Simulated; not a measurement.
# Gd2Rh10, PBE: a self-consistent calculation at fixed positions

Program: an electronic-structure code (development build), plane waves with its own PAW datasets. The cell matches entry 1523670 of the Crystallography Open Database, at 1.033 times its volume per atom.

## Input

Lengths are in Å, energies in eV and positions fractional. Keys for the starting density, mixing and convergence are left out.

```yaml
crystal:
  lattice:
    - [10.44956592, 0.0, 0.0]
    - [-2.61239148, 4.5247955, 0.0]
    - [0.0, 0.0, 4.35331181]
  atoms:
    - { symbol: Gd, position: [0.0, 0.0, 0.0] }
    - { symbol: Gd, position: [0.5, 0.0, 0.0] }
    - { symbol: Rh, position: [0.25, 0.0, 0.5] }
    - { symbol: Rh, position: [0.75, 0.0, 0.5] }
    - { symbol: Rh, position: [0.25, 0.5, 0.5] }
    - { symbol: Rh, position: [0.75, 0.5, 0.5] }
    - { symbol: Rh, position: [0.0, 0.5, 0.5] }
    - { symbol: Rh, position: [0.5, 0.5, 0.5] }
    - { symbol: Rh, position: [0.16665, 0.6667, 0.0] }
    - { symbol: Rh, position: [0.66665, 0.6667, 0.0] }
    - { symbol: Rh, position: [0.3333, 0.3333, 0.0] }
    - { symbol: Rh, position: [0.8333, 0.3333, 0.0] }
kpoints:
  mp_grid: { grid: [2, 4, 4], shift: [0.0, 0.0, 0.5] }
magnetization:
  spin_polarized: true
scf:
  occupations: { method: fermi_dirac, width: 0.1385 }
hamiltonian:
  pseudopotentials: { kind: paw }
  xc: pbe
basis:
  ecutwfc: 420
```

## Result

- Free energy: -82697.2087 eV per cell, -6891.4341 eV per atom (its zero depends on the PAW datasets)
- Energy extrapolated to zero smearing: -82696.7188 eV per cell
- Valence electrons: 206
- k-points at the start of the run: 12
- Spin: collinear

Electrons near each atom are the smooth valence density's integral over a sphere (radii in Å: Gd 1.40, Rh 1.40). The spheres may overlap, only waves up to 11 Å⁻¹ are summed, and the values aren't ionic charges. The spin moments are the program's own, from other spheres that don't overlap.

| Atom | Electrons | Spin moment, μB |
|---|---|---|
| Gd 1 | 15.67 | 6.94 |
| Gd 2 | 15.67 | 6.94 |
| Rh 3 | 16.39 | -0.04 |
| Rh 4 | 16.39 | -0.04 |
| Rh 5 | 16.39 | -0.04 |
| Rh 6 | 16.39 | -0.04 |
| Rh 7 | 16.39 | -0.04 |
| Rh 8 | 16.39 | -0.04 |
| Rh 9 | 16.36 | -0.02 |
| Rh 10 | 16.36 | -0.02 |
| Rh 11 | 16.36 | -0.02 |
| Rh 12 | 16.36 | -0.02 |

Long-wave Fourier components of the smooth valence density, as its integral over the cell times exp(-iG·r), in electrons:

| h k l | d, Å | Re | Im |
|---|---|---|---|
| 0 1 0 | 4.525 | -27.5 | 0.00 |
| 2 0 0 | 4.525 | -27.5 | -0.01 |
| 2 -1 0 | 4.525 | -27.5 | -0.01 |
| 0 1 1 | 3.137 | 21.5 | 0.00 |
| 0 1 -1 | 3.137 | 21.5 | 0.00 |
| 2 0 1 | 3.137 | 21.4 | -0.01 |
| 2 0 -1 | 3.137 | 21.4 | -0.01 |
| 2 -1 1 | 3.137 | 21.4 | -0.01 |
| 2 -1 -1 | 3.137 | 21.4 | -0.01 |
| 2 1 0 | 2.612 | 36.6 | 0.01 |
| 2 -2 0 | 2.612 | 36.6 | 0.01 |
| 4 -1 0 | 2.612 | 36.6 | 0.02 |
| 0 2 0 | 2.262 | 47.0 | 0.00 |
| 4 0 0 | 2.262 | 47.0 | -0.01 |

This state isn't known to be the ground state.
